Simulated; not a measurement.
# NdNaK2F6, r2SCAN: a self-consistent calculation at fixed positions

Program: an electronic-structure code (development build), plane waves with its own PAW datasets. The cell is a known structure type with other elements put in, at an estimated volume. It was generated, and needn't be a real material.

## Input

Lengths are in Å, energies in eV and positions fractional. Keys for the starting density, mixing and convergence are left out.

```yaml
crystal:
  lattice:
    - [0.0, 4.60711466, 4.60711466]
    - [4.60711466, 0.0, 4.60711466]
    - [4.60711466, 4.60711466, 0.0]
  atoms:
    - { symbol: Nd, position: [0.0, 0.0, 0.0], spin: 3.0 }
    - { symbol: Na, position: [0.5, 0.5, 0.5] }
    - { symbol: K, position: [0.25, 0.25, 0.25] }
    - { symbol: K, position: [0.75, 0.75, 0.75] }
    - { symbol: F, position: [0.750699209, 0.249300791, 0.249300791] }
    - { symbol: F, position: [0.249300791, 0.750699209, 0.750699209] }
    - { symbol: F, position: [0.249300791, 0.750699209, 0.249300791] }
    - { symbol: F, position: [0.750699209, 0.249300791, 0.750699209] }
    - { symbol: F, position: [0.249300791, 0.249300791, 0.750699209] }
    - { symbol: F, position: [0.750699209, 0.750699209, 0.249300791] }
kpoints:
  mp_grid: { grid: [4, 4, 4], shift: [0.0, 0.0, 0.0] }
magnetization:
  spin_polarized: true
scf:
  occupations: { method: fermi_dirac, width: 0.0584 }
hamiltonian:
  pseudopotentials: { kind: paw }
  xc: r2scan
basis:
  ecutwfc: 500
```

## Result

- Free energy: -16794.4661 eV per cell, -1679.4466 eV per atom (its zero depends on the PAW datasets)
- Energy extrapolated to zero smearing: -16794.4661 eV per cell
- Valence electrons: 83
- k-points at the start of the run: 36 (the crystal's symmetry wasn't imposed)
- Spin: collinear
- Total spin moment of the cell: about 3.0 μB

Electrons near each atom are the smooth valence density's integral over a sphere (radii in Å: Nd 1.40, Na 1.40, K 1.40, F 0.96). The spheres may overlap, only waves up to 11 Å⁻¹ are summed, and the values aren't ionic charges. The spin moments are the program's own, from other spheres that don't overlap.

| Atom | Electrons | Spin moment, μB |
|---|---|---|
| Nd 1 | 11.50 | 2.90 |
| Na 2 | 8.39 | 0.00 |
| K 3 | 7.77 | 0.00 |
| K 4 | 7.77 | 0.00 |
| F 5 | 6.72 | -0.01 |
| F 6 | 6.72 | -0.01 |
| F 7 | 6.72 | -0.01 |
| F 8 | 6.72 | -0.01 |
| F 9 | 6.72 | -0.01 |
| F 10 | 6.72 | -0.01 |

Long-wave Fourier components of the smooth valence density, as its integral over the cell times exp(-iG·r), in electrons:

| h k l | d, Å | Re | Im |
|---|---|---|---|
| 0 0 1 | 5.320 | 2.62 | 0.00 |
| 0 1 0 | 5.320 | 2.62 | 0.00 |
| 1 0 0 | 5.320 | 2.62 | 0.00 |
| 1 1 1 | 5.320 | 2.62 | 0.00 |
| 0 1 1 | 4.607 | 16.9 | 0.00 |
| 1 0 1 | 4.607 | 16.9 | 0.00 |
| 1 1 0 | 4.607 | 16.9 | 0.00 |
| 0 1 -1 | 3.258 | 13.3 | 0.00 |
| 1 0 -1 | 3.258 | 13.3 | 0.00 |
| 1 1 2 | 3.258 | 13.3 | 0.00 |
| 1 2 1 | 3.258 | 13.3 | 0.00 |
| 1 -1 0 | 3.258 | 13.3 | 0.00 |
| 2 1 1 | 3.258 | 13.3 | 0.00 |
| 0 1 2 | 2.778 | -0.53 | 0.00 |

This state isn't known to be the ground state. An open f shell has many self-consistent states, and a run often ends in a higher one.
